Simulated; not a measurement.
# Ca4Si4Mg4, PBE: a self-consistent calculation at fixed positions

Program: an electronic-structure code (development build), plane waves with its own PAW datasets. The cell is disordered. It was generated, and needn't be a real material.

## Input

Lengths are in Å, energies in eV and positions fractional. Keys for the starting density, mixing and convergence are left out.

```yaml
crystal:
  lattice:
    - [6.859107, -1.987701, -0.46549]
    - [0.243877, 6.339243, -0.594039]
    - [-0.785228, -0.820413, 6.566294]
  atoms:
    - { symbol: Ca, position: [0.832367, 0.24433, 0.343899] }
    - { symbol: Ca, position: [0.369969, 0.198606, 0.92481] }
    - { symbol: Ca, position: [0.256193, 0.664749, 0.83695] }
    - { symbol: Ca, position: [0.479468, 0.397134, 0.533678] }
    - { symbol: Si, position: [0.64366, 0.916778, 0.8297] }
    - { symbol: Si, position: [0.852541, 0.65897, 0.781469] }
    - { symbol: Si, position: [0.026849, 0.826541, 0.23089] }
    - { symbol: Si, position: [0.890203, 0.908232, 0.549426] }
    - { symbol: Mg, position: [0.43029, 0.922817, 0.294616] }
    - { symbol: Mg, position: [0.65741, 0.616277, 0.214106] }
    - { symbol: Mg, position: [0.186351, 0.489563, 0.215833] }
    - { symbol: Mg, position: [0.914024, 0.27819, 0.831783] }
kpoints:
  mp_grid: { grid: [3, 3, 3], shift: [0.5, 0.0, 0.5] }
magnetization:
  spin_polarized: false
scf:
  occupations: { method: cold, width: 0.0418 }
  lower_state_search: "off"
hamiltonian:
  pseudopotentials: { kind: paw }
  xc: pbe
basis:
  ecutwfc: 420
```

## Result

- Free energy: -17502.8760 eV per cell, -1458.5730 eV per atom (its zero depends on the PAW datasets)
- Energy extrapolated to zero smearing: -17502.8772 eV per cell
- Valence electrons: 96
- k-points at the start of the run: 14
- Spin: not polarised

Electrons near each atom are the smooth valence density's integral over a sphere (radii in Å: Ca 1.40, Si 1.40, Mg 1.40). The spheres may overlap, only waves up to 11 Å⁻¹ are summed, and the values aren't ionic charges.

| Atom | Electrons |
|---|---|
| Ca 1 | 8.52 |
| Ca 2 | 8.50 |
| Ca 3 | 8.60 |
| Ca 4 | 8.56 |
| Si 5 | 3.18 |
| Si 6 | 3.30 |
| Si 7 | 3.15 |
| Si 8 | 3.32 |
| Mg 9 | 9.00 |
| Mg 10 | 9.06 |
| Mg 11 | 9.11 |
| Mg 12 | 9.09 |

Long-wave Fourier components of the smooth valence density, as the integral over the cell of the density times exp(-iG·r), in electrons:

| h k l | d, Å | Re | Im |
|---|---|---|---|
| 1 0 0 | 6.811 | -6.90 | -1.97 |
| 0 0 1 | 6.365 | 4.40 | -9.13 |
| 0 1 0 | 5.979 | -12.4 | -5.05 |
| 1 -1 0 | 5.266 | -7.56 | 8.52 |
| 1 0 -1 | 5.212 | 1.69 | -15.1 |
| 0 1 -1 | 5.071 | -8.13 | -0.58 |
| 1 0 1 | 4.238 | 5.94 | -2.01 |
| 1 -1 1 | 4.211 | -2.16 | 3.30 |
| 1 1 0 | 3.984 | 2.07 | -2.48 |
| 1 1 -1 | 3.938 | -2.81 | -7.42 |
| 1 -1 -1 | 3.920 | -5.48 | 0.97 |
| 0 1 1 | 3.880 | 5.78 | 3.48 |
| 2 0 0 | 3.406 | -2.54 | 14.4 |
| 2 -1 0 | 3.385 | -8.62 | 21.3 |

This state isn't known to be the ground state.
